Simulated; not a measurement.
# Ni2Ag2Bi2, r2SCAN: a self-consistent calculation at fixed positions

Program: an electronic-structure code (development build), plane waves with its own PAW datasets. The cell is a known structure type with other elements put in, at an estimated volume. It was generated, and needn't be a real material.

## Input

Lengths are in Å, energies in eV and positions fractional. Keys for the starting density, mixing and convergence are left out.

```yaml
crystal:
  lattice:
    - [4.443198, 0.0, 0.0]
    - [-2.221599, 3.847922, 0.0]
    - [0.0, 0.0, 7.7273]
  atoms:
    - { symbol: Ni, position: [0.0, 0.0, 0.0] }
    - { symbol: Ni, position: [0.0, 0.0, 0.5] }
    - { symbol: Ag, position: [0.3333, 0.6667, 0.25] }
    - { symbol: Ag, position: [0.6666, 0.3333, 0.75] }
    - { symbol: Bi, position: [0.3333, 0.6667, 0.75] }
    - { symbol: Bi, position: [0.6666, 0.3333, 0.25] }
kpoints:
  mp_grid: { grid: [5, 5, 3], shift: [0.0, 0.0, 0.0] }
magnetization:
  spin_polarized: false
scf:
  occupations: { method: fermi_dirac, width: 0.0699 }
  lower_state_search: "off"
hamiltonian:
  pseudopotentials: { kind: paw }
  xc: r2scan
basis:
  ecutwfc: 500
```

## Result

- Free energy: -51715.1385 eV per cell, -8619.1897 eV per atom (its zero depends on the PAW datasets)
- Energy extrapolated to zero smearing: -51715.1120 eV per cell
- Valence electrons: 104
- k-points at the start of the run: 18
- Spin: not polarised

Electrons near each atom are the smooth valence density's integral over a sphere (radii in Å: Ni 1.38, Ag 1.40, Bi 1.40). The spheres may overlap, only waves up to 11 Å⁻¹ are summed, and the values aren't ionic charges.

| Atom | Electrons |
|---|---|
| Ni 1 | 17.04 |
| Ni 2 | 17.04 |
| Ag 3 | 18.34 |
| Ag 4 | 18.34 |
| Bi 5 | 13.02 |
| Bi 6 | 13.02 |

Long-wave Fourier components of the smooth valence density, as its integral over the cell times exp(-iG·r), in electrons:

| h k l | d, Å | Re | Im |
|---|---|---|---|
| 0 0 2 | 3.864 | -19.0 | 0.00 |
| 1 0 0 | 3.848 | 5.56 | -0.01 |
| 1 -1 0 | 3.848 | 5.56 | -0.01 |
| 0 1 0 | 3.848 | 5.57 | 0.00 |
| 1 0 1 | 3.445 | -8.30 | 0.00 |
| 1 0 -1 | 3.445 | 8.30 | 0.00 |
| 1 -1 1 | 3.445 | 8.30 | 0.00 |
| 1 -1 -1 | 3.445 | -8.30 | 0.00 |
| 0 1 1 | 3.445 | 8.30 | 0.00 |
| 0 1 -1 | 3.445 | -8.30 | 0.00 |
| 1 0 2 | 2.726 | 44.7 | 0.01 |
| 1 0 -2 | 2.726 | 44.7 | 0.01 |
| 1 -1 2 | 2.726 | 44.7 | 0.01 |
| 1 -1 -2 | 2.726 | 44.7 | 0.01 |

This state isn't known to be the ground state.
